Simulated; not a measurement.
# Sr3Al3Na3, PBE: a self-consistent calculation at fixed positions

Program: an electronic-structure code (development build), plane waves with its own PAW datasets. The cell is a known structure type with other elements put in, at an estimated volume. It was generated, and needn't be a real material.

## Input

Lengths are in Å, energies in eV and positions fractional. Keys for the starting density, mixing and convergence are left out.

```yaml
crystal:
  lattice:
    - [3.787682, 6.560455, 0.0]
    - [-3.787682, 6.560455, 0.0]
    - [0.0, 0.0, 4.43646]
  atoms:
    - { symbol: Sr, position: [0.58365, 0.41635, 0.5] }
    - { symbol: Sr, position: [0.41635, 0.0, 0.5] }
    - { symbol: Sr, position: [0.0, 0.58365, 0.5] }
    - { symbol: Al, position: [0.0, 0.0, 0.5] }
    - { symbol: Al, position: [0.33333, 0.33334, 0.0] }
    - { symbol: Al, position: [0.66667, 0.66666, 0.0] }
    - { symbol: Na, position: [0.24098, 0.75902, 0.0] }
    - { symbol: Na, position: [0.75902, 0.0, 0.0] }
    - { symbol: Na, position: [0.0, 0.24098, 0.0] }
kpoints:
  mp_grid: { grid: [3, 3, 4], shift: [0.0, 0.0, 0.0] }
magnetization:
  spin_polarized: false
scf:
  occupations: { method: fermi_dirac }
  lower_state_search: "off"
hamiltonian:
  pseudopotentials: { kind: paw }
  xc: pbe
basis:
  ecutwfc: 420
```

## Result

- Free energy: -16701.8043 eV per cell, -1855.7560 eV per atom (its zero depends on the PAW datasets)
- Energy extrapolated to zero smearing: -16701.6732 eV per cell
- Valence electrons: 66
- k-points at the start of the run: 9
- Spin: not polarised

Electrons near each atom are the smooth valence density's integral over a sphere (radii in Å: Sr 1.40, Al 1.40, Na 1.40). The spheres may overlap, only waves up to 11 Å⁻¹ are summed, and the values aren't ionic charges.

| Atom | Electrons |
|---|---|
| Sr 1 | 8.13 |
| Sr 2 | 8.13 |
| Sr 3 | 8.13 |
| Al 4 | 2.02 |
| Al 5 | 2.01 |
| Al 6 | 2.01 |
| Na 7 | 8.51 |
| Na 8 | 8.51 |
| Na 9 | 8.51 |

Long-wave Fourier components of the smooth valence density, as its integral over the cell times exp(-iG·r), in electrons:

| h k l | d, Å | Re | Im |
|---|---|---|---|
| 0 1 0 | 6.561 | 3.22 | 0.00 |
| 1 0 0 | 6.561 | 3.22 | 0.00 |
| 1 1 0 | 6.561 | 3.22 | 0.00 |
| 0 0 1 | 4.436 | 4.28 | 0.00 |
| 1 2 0 | 3.788 | -10.2 | 2.73 |
| 1 -1 0 | 3.788 | -10.2 | 2.73 |
| 2 1 0 | 3.788 | -10.2 | -2.73 |
| 0 1 1 | 3.675 | 10.1 | 0.00 |
| 0 1 -1 | 3.675 | 10.1 | 0.00 |
| 1 0 1 | 3.675 | 10.1 | 0.00 |
| 1 0 -1 | 3.675 | 10.1 | 0.00 |
| 1 1 1 | 3.675 | 10.1 | 0.00 |
| 1 1 -1 | 3.675 | 10.1 | 0.00 |
| 0 2 0 | 3.280 | 3.34 | 0.00 |

This state isn't known to be the ground state.
